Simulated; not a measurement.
# O3LaV, PBE: a self-consistent calculation at fixed positions

Program: an electronic-structure code (development build), plane waves with its own PAW datasets. The cell is strained, with displaced atoms. It was generated, and needn't be a real material.

## Input

Lengths are in Å, energies in eV and positions fractional. Keys for the starting density, mixing and convergence are left out.

```yaml
crystal:
  lattice:
    - [3.791412, 0.035308, 0.003173]
    - [0.035308, 3.92326, 0.036679]
    - [0.003173, 0.036679, 4.020355]
  atoms:
    - { symbol: O, position: [0.537207, 0.524241, 0.988003] }
    - { symbol: O, position: [0.95592, 0.504173, 0.514274] }
    - { symbol: O, position: [0.484862, 0.980889, 0.494714] }
    - { symbol: La, position: [0.030777, 0.966661, 0.983385] }
    - { symbol: V, position: [0.493075, 0.49876, 0.434287] }
kpoints:
  mp_grid: { grid: [5, 5, 5], shift: [0.0, 0.0, 0.0] }
magnetization:
  spin_polarized: false
scf:
  occupations: { method: fermi_dirac }
  lower_state_search: "off"
hamiltonian:
  pseudopotentials: { kind: paw }
  xc: pbe
basis:
  ecutwfc: 420
```

## Result

- Free energy: -10870.7113 eV per cell, -2174.1423 eV per atom (its zero depends on the PAW datasets)
- Energy extrapolated to zero smearing: -10870.6541 eV per cell
- Valence electrons: 42
- k-points at the start of the run: 63
- Spin: not polarised

Electrons near each atom are the smooth valence density's integral over a sphere (radii in Å: O 0.95, La 1.40, V 1.40). The spheres may overlap, only waves up to 11 Å⁻¹ are summed, and the values aren't ionic charges.

| Atom | Electrons |
|---|---|
| O 1 | 5.74 |
| O 2 | 5.76 |
| O 3 | 5.72 |
| La 4 | 8.19 |
| V 5 | 13.64 |

Long-wave Fourier components of the smooth valence density, as the integral over the cell of the density times exp(-iG·r), in electrons:

| h k l | d, Å | Re | Im |
|---|---|---|---|
| 0 0 1 | 4.020 | -8.24 | -2.67 |
| 0 1 0 | 3.922 | -9.11 | 2.69 |
| 1 0 0 | 3.791 | -9.14 | 0.56 |
| 0 1 1 | 2.834 | 6.43 | 3.58 |
| 0 1 -1 | 2.782 | 6.52 | -1.87 |
| 1 0 1 | 2.760 | 6.27 | 3.57 |
| 1 0 -1 | 2.756 | 6.81 | -3.82 |
| 1 1 0 | 2.751 | 6.90 | -3.13 |
| 1 -1 0 | 2.701 | 6.69 | -2.53 |
| 1 1 1 | 2.285 | 6.76 | -2.35 |
| 1 1 -1 | 2.256 | 6.03 | 2.40 |
| 1 -1 -1 | 2.254 | 6.11 | 1.98 |
| 1 -1 1 | 2.230 | 6.59 | -2.68 |
| 0 0 2 | 2.010 | 14.4 | 4.64 |

This state isn't known to be the ground state.
